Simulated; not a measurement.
# V, a composed functional: a self-consistent calculation at fixed positions

Program: an electronic-structure code (development build), plane waves with its own PAW datasets. The cell is a known structure type with other elements put in, at an estimated volume. It was generated, and needn't be a real material.

## Input

Lengths are in Å, energies in eV and positions fractional. Keys for the starting density, mixing and convergence are left out.

```yaml
crystal:
  lattice:
    - [0.0, 1.978616, 1.978616]
    - [1.978616, 0.0, 1.978616]
    - [1.978616, 1.978616, 0.0]
  atoms:
    - { symbol: V, position: [0.0, 0.0, 0.0], spin: 2.0 }
kpoints:
  mp_grid: { grid: [8, 8, 8], shift: [0, 0, 0] }
magnetization:
  spin_polarized: true
scf:
  occupations: { method: fermi_dirac }
hamiltonian:
  pseudopotentials: { kind: paw }
  xc: { exchange: pbesol, correlation: pbesol, exx: { coeff: 0.12 } }
basis:
  ecutwfc: 420
```

## Result

- Free energy: -2887.8938 eV per cell, -2887.8938 eV per atom (its zero depends on the PAW datasets)
- Energy extrapolated to zero smearing: -2887.8761 eV per cell
- Valence electrons: 13
- k-points at the start of the run: 29
- Spin: collinear, with every site's spin moment under 0.01 μB

Electrons near each atom are the smooth valence density's integral over a sphere (radii in Å: V 1.40). The spheres may overlap, only waves up to 11 Å⁻¹ are summed, and the values aren't ionic charges.

| Atom | Electrons |
|---|---|
| V 1 | 12.15 |

Long-wave Fourier components of the smooth valence density, as its integral over the cell times exp(-iG·r), in electrons:

| h k l | d, Å | Re | Im |
|---|---|---|---|
| 0 0 1 | 2.285 | 6.48 | 0.00 |
| 0 1 0 | 2.285 | 6.48 | 0.00 |
| 1 0 0 | 2.285 | 6.48 | 0.00 |
| 1 1 1 | 2.285 | 6.48 | 0.00 |
| 0 1 1 | 1.979 | 5.53 | 0.00 |
| 1 0 1 | 1.979 | 5.53 | 0.00 |
| 1 1 0 | 1.979 | 5.53 | 0.00 |
| 1 2 1 | 1.399 | 3.30 | 0.00 |
| 2 1 1 | 1.399 | 3.30 | 0.00 |
| 0 1 -1 | 1.399 | 3.30 | 0.00 |
| 1 0 -1 | 1.399 | 3.30 | 0.00 |
| 1 1 2 | 1.399 | 3.30 | 0.00 |
| 1 -1 0 | 1.399 | 3.30 | 0.00 |
| 0 1 2 | 1.193 | 2.18 | 0.00 |

This state isn't known to be the ground state.
